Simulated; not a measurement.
# Se2KCr, HSE06: a self-consistent calculation at fixed positions

Program: an electronic-structure code (development build), plane waves with its own PAW datasets. The cell is a known structure type with other elements put in, then strained and with its atoms displaced. It was generated, and needn't be a real material.

## Input

Lengths are in Å, energies in eV and positions fractional. Keys for the starting density, mixing and convergence are left out.

```yaml
crystal:
  lattice:
    - [3.949921, 0.075383, 0.062813]
    - [-1.909677, 3.249812, -0.059571]
    - [0.078932, -2.255068, 7.158322]
  atoms:
    - { symbol: Se, position: [0.280562, 0.558282, 0.829628] }
    - { symbol: Se, position: [0.715893, 0.465213, 0.1727] }
    - { symbol: K, position: [0.456302, 0.991142, 0.500805] }
    - { symbol: Cr, position: [0.020541, 0.008186, 7.5e-05], spin: 3.0 }
kpoints:
  mp_grid: { grid: [3, 4, 2], shift: [0, 0, 0] }
magnetization:
  spin_polarized: true
scf:
  occupations: { method: fermi_dirac }
hamiltonian:
  pseudopotentials: { kind: paw }
  xc: hse06
basis:
  ecutwfc: 420
```

## Result

The hybrid ran on the mesh above. Its free energy and density were then corrected to a 5×6×3 mesh, by adding the change that a PBE run showed between the two meshes.

- Free energy: -15860.5390 eV per cell, -3965.1347 eV per atom (its zero depends on the PAW datasets)
- Valence electrons: 55
- k-points at the start of the run: 14
- Spin: collinear
- Total spin moment of the cell: about 3.0 μB

Electrons near each atom are the smooth valence density's integral over a sphere (radii in Å: Se 1.40, K 1.40, Cr 1.40). The spheres may overlap, only waves up to 11 Å⁻¹ are summed, and the values aren't ionic charges. The spin moments are the program's own, from other spheres that don't overlap.

| Atom | Electrons | Spin moment, μB |
|---|---|---|
| Se 1 | 15.18 | -0.12 |
| Se 2 | 15.16 | -0.13 |
| K 3 | 7.88 | -0.01 |
| Cr 4 | 13.22 | 3.00 |

Long-wave Fourier components of the smooth valence density, as its integral over the cell times exp(-iG·r), in electrons:

| h k l | d, Å | Re | Im |
|---|---|---|---|
| 0 0 1 | 7.136 | 19.0 | -0.07 |
| 0 0 2 | 3.568 | 2.59 | 0.13 |
| 1 0 0 | 3.410 | -0.18 | -2.87 |
| 1 -1 0 | 3.268 | 2.46 | -2.11 |
| 1 0 -1 | 3.259 | -7.17 | -0.18 |
| 0 1 -1 | 3.256 | -0.20 | -0.52 |
| 1 -1 1 | 3.210 | -6.03 | -1.26 |
| 0 1 0 | 3.125 | -6.67 | 1.39 |
| 1 0 1 | 2.922 | 30.4 | 0.18 |
| 0 1 -2 | 2.823 | 29.8 | -1.09 |
| 1 -1 -1 | 2.778 | 30.6 | 1.95 |
| 1 -1 2 | 2.675 | -11.5 | -2.74 |
| 1 0 -2 | 2.658 | -9.89 | -2.73 |
| 0 1 1 | 2.583 | -9.73 | 0.46 |

This state isn't known to be the ground state.
